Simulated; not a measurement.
# Ag2CdSnSe4, a composed functional: a self-consistent calculation at fixed positions

Program: an electronic-structure code (development build), plane waves with its own PAW datasets. The cell is a known structure type with other elements put in, at an estimated volume. It was generated, and needn't be a real material.

## Input

Lengths are in Å, energies in eV and positions fractional. Keys for the starting density, mixing and convergence are left out.

```yaml
crystal:
  lattice:
    - [-3.925376, 3.925376, 3.362591]
    - [3.925376, -3.925376, 3.362591]
    - [3.925376, 3.925376, -3.362591]
  atoms:
    - { symbol: Ag, position: [0.5, 0.0, 0.5] }
    - { symbol: Ag, position: [0.0, 0.5, 0.5] }
    - { symbol: Cd, position: [0.5, 0.5, 0.0] }
    - { symbol: Sn, position: [0.0, 0.0, 0.0] }
    - { symbol: Se, position: [0.42166, 0.42166, 0.36418] }
    - { symbol: Se, position: [0.57834, 0.94252, 0.0] }
    - { symbol: Se, position: [0.05748, 0.05748, 0.63582] }
    - { symbol: Se, position: [0.94252, 0.57834, 0.0] }
kpoints:
  mp_grid: { grid: [2, 2, 2], shift: [0, 0, 0] }
magnetization:
  spin_polarized: false
scf:
  occupations: { method: gaussian, width: 0.013 }
hamiltonian:
  pseudopotentials: { kind: paw }
  xc:
    exchange: pbe
    correlation: pbe
    exx: { coeff: 0.224, omega: 0.269 }
basis:
  ecutwfc: 420
```

## Result

The hybrid ran on the mesh above. Its free energy and density were then corrected to a 4×4×3 mesh, by adding the change that a PBE run showed between the two meshes.

- Free energy: -51355.5671 eV per cell, -6419.4459 eV per atom (its zero depends on the PAW datasets)
- Valence electrons: 136
- k-points at the start of the run: 4
- Spin: not polarised

Electrons near each atom are the smooth valence density's integral over a sphere (radii in Å: Ag 1.40, Cd 1.40, Sn 1.40, Se 1.40). The spheres may overlap, only waves up to 11 Å⁻¹ are summed, and the values aren't ionic charges.

| Atom | Electrons |
|---|---|
| Ag 1 | 17.70 |
| Ag 2 | 17.70 |
| Cd 3 | 18.73 |
| Sn 4 | 12.25 |
| Se 5 | 14.99 |
| Se 6 | 14.99 |
| Se 7 | 14.99 |
| Se 8 | 14.99 |

Long-wave Fourier components of the smooth valence density, as its integral over the cell times exp(-iG·r), in electrons:

| h k l | d, Å | Re | Im |
|---|---|---|---|
| 0 0 1 | 5.551 | 5.39 | 0.00 |
| 1 -1 0 | 5.551 | 5.39 | 0.00 |
| 1 0 0 | 5.107 | -4.49 | 0.00 |
| 0 1 0 | 5.107 | -4.49 | 0.00 |
| 0 1 -1 | 5.107 | -4.49 | 0.00 |
| 1 0 -1 | 5.107 | -4.49 | 0.00 |
| 1 -1 1 | 3.925 | 21.7 | 0.00 |
| 1 -1 -1 | 3.925 | 21.7 | 0.00 |
| 1 1 -1 | 3.363 | 4.01 | 0.00 |
| 0 1 -2 | 3.112 | -6.23 | 30.6 |
| 1 0 1 | 3.112 | -6.23 | 30.6 |
| 1 0 -2 | 3.112 | -6.23 | 30.6 |
| 1 -2 1 | 3.112 | -6.23 | 30.6 |
| 2 -1 0 | 3.112 | -6.24 | -30.6 |

This state isn't known to be the ground state.
